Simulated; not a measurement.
# O2LuCr, a composed functional: a self-consistent calculation at fixed positions

Program: an electronic-structure code (development build), plane waves with its own PAW datasets. The cell is a known structure type with other elements put in, at an estimated volume. It was generated, and needn't be a real material.

## Input

Lengths are in Å, energies in eV and positions fractional. Keys for the starting density, mixing and convergence are left out.

```yaml
crystal:
  lattice:
    - [3.155484, 0.0, 0.0]
    - [-1.577742, 2.73273, 0.0]
    - [0.0, -1.821816, 5.23235]
  atoms:
    - { symbol: O, position: [0.2416, 0.4832, 0.7248] }
    - { symbol: O, position: [0.7584, 0.5168, 0.2752] }
    - { symbol: Lu, position: [0.0, 0.0, 0.0] }
    - { symbol: Cr, position: [0.5, 0.0, 0.5] }
kpoints:
  mp_grid: { grid: [7, 7, 4], shift: [0.0, 0.0, 0.5] }
magnetization:
  spin_polarized: false
scf:
  occupations: { method: fermi_dirac, width: 0.0583 }
  lower_state_search: "off"
hamiltonian:
  pseudopotentials: { kind: paw }
  xc: { exchange: pbe, correlation: lda }
basis:
  ecutwfc: 420
```

## Result

- Free energy: -19370.5868 eV per cell, -4842.6467 eV per atom (its zero depends on the PAW datasets)
- Energy extrapolated to zero smearing: -19370.5501 eV per cell
- Valence electrons: 51
- k-points at the start of the run: 56
- Spin: not polarised

Electrons near each atom are the smooth valence density's integral over a sphere (radii in Å: O 0.95, Lu 1.40, Cr 1.40). The spheres may overlap, only waves up to 11 Å⁻¹ are summed, and the values aren't ionic charges.

| Atom | Electrons |
|---|---|
| O 1 | 5.76 |
| O 2 | 5.76 |
| Lu 3 | 23.24 |
| Cr 4 | 13.52 |

Long-wave Fourier components of the smooth valence density, as its integral over the cell times exp(-iG·r), in electrons:

| h k l | d, Å | Re | Im |
|---|---|---|---|
| 0 0 1 | 5.232 | 7.80 | 0.00 |
| 0 1 -1 | 2.692 | 7.75 | 0.00 |
| 1 0 0 | 2.692 | 7.75 | 0.00 |
| 1 -1 0 | 2.692 | 7.75 | 0.00 |
| 0 0 2 | 2.616 | 16.6 | 0.00 |
| 0 1 0 | 2.581 | 16.1 | 0.00 |
| 1 0 -1 | 2.581 | 16.2 | 0.00 |
| 1 -1 1 | 2.581 | 16.2 | 0.00 |
| 0 1 -2 | 2.243 | 28.4 | 0.00 |
| 1 0 1 | 2.243 | 28.4 | 0.00 |
| 1 -1 -1 | 2.243 | 28.4 | 0.00 |
| 1 0 -2 | 2.061 | 7.66 | 0.00 |
| 1 -1 2 | 2.061 | 7.66 | 0.00 |
| 0 1 1 | 2.061 | 7.66 | 0.00 |

This state isn't known to be the ground state.
